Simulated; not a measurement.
# Cr2Cl4, r2SCAN: a self-consistent calculation at fixed positions

Program: an electronic-structure code (development build), plane waves with its own PAW datasets. The cell is strained, with displaced atoms. It was generated, and needn't be a real material. It carries a charge of -1 e.

## Input

Lengths are in Å, energies in eV and positions fractional. Keys for the starting density, mixing and convergence are left out.

```yaml
crystal:
  lattice:
    - [6.018778, 0.055199, -0.088453]
    - [0.061205, 6.711099, 0.112695]
    - [-0.051644, 0.059342, 3.425614]
  atoms:
    - { symbol: Cr, position: [0.002078, 0.989918, 0.057685] }
    - { symbol: Cr, position: [0.439385, 0.508736, 0.52812] }
    - { symbol: Cl, position: [0.29113, 0.332808, 0.052331] }
    - { symbol: Cl, position: [0.785327, 0.625641, 0.009623] }
    - { symbol: Cl, position: [0.766909, 0.117353, 0.465429] }
    - { symbol: Cl, position: [0.225001, 0.878271, 0.464325] }
kpoints:
  mp_grid: { grid: [3, 3, 5], shift: [0.0, 0.5, 0.0] }
magnetization:
  spin_polarized: false
scf:
  occupations: { method: fermi_dirac }
  lower_state_search: "off"
hamiltonian:
  pseudopotentials: { kind: paw }
  xc: r2scan
total_charge: -1
basis:
  ecutwfc: 500
```

## Result

- Free energy: -11094.0986 eV per cell, -1849.0164 eV per atom (its zero depends on the PAW datasets)
- Energy extrapolated to zero smearing: -11093.9163 eV per cell
- Valence electrons: 57
- k-points at the start of the run: 23
- Spin: not polarised

Electrons near each atom are the smooth valence density's integral over a sphere (radii in Å: Cr 1.40, Cl 1.28). The spheres may overlap, only waves up to 11 Å⁻¹ are summed, and the values aren't ionic charges.

| Atom | Electrons |
|---|---|
| Cr 1 | 13.66 |
| Cr 2 | 13.17 |
| Cl 3 | 6.40 |
| Cl 4 | 6.22 |
| Cl 5 | 6.37 |
| Cl 6 | 6.49 |

Long-wave Fourier components of the smooth valence density, as the integral over the cell of the density times exp(-iG·r), in electrons:

| h k l | d, Å | Re | Im |
|---|---|---|---|
| 0 1 0 | 6.707 | 1.55 | 0.70 |
| 1 0 0 | 6.016 | 2.29 | -4.59 |
| 1 1 0 | 4.521 | 22.1 | 5.48 |
| 1 -1 0 | 4.437 | 23.3 | 0.89 |
| 0 0 1 | 3.423 | -0.57 | -5.29 |
| 0 2 0 | 3.354 | 18.5 | -0.36 |
| 0 1 1 | 3.092 | 8.06 | -5.96 |
| 1 0 -1 | 3.014 | 16.7 | 8.39 |
| 2 0 0 | 3.008 | 3.15 | 9.26 |
| 0 1 -1 | 3.007 | 9.50 | 5.06 |
| 1 2 0 | 2.953 | 13.8 | -1.04 |
| 1 0 1 | 2.937 | 15.8 | -1.33 |
| 1 -2 0 | 2.906 | -11.2 | -2.62 |
| 1 -1 -1 | 2.771 | 9.18 | -4.17 |

This state isn't known to be the ground state. Spin polarisation was switched off, and a magnetic state may lie much lower.
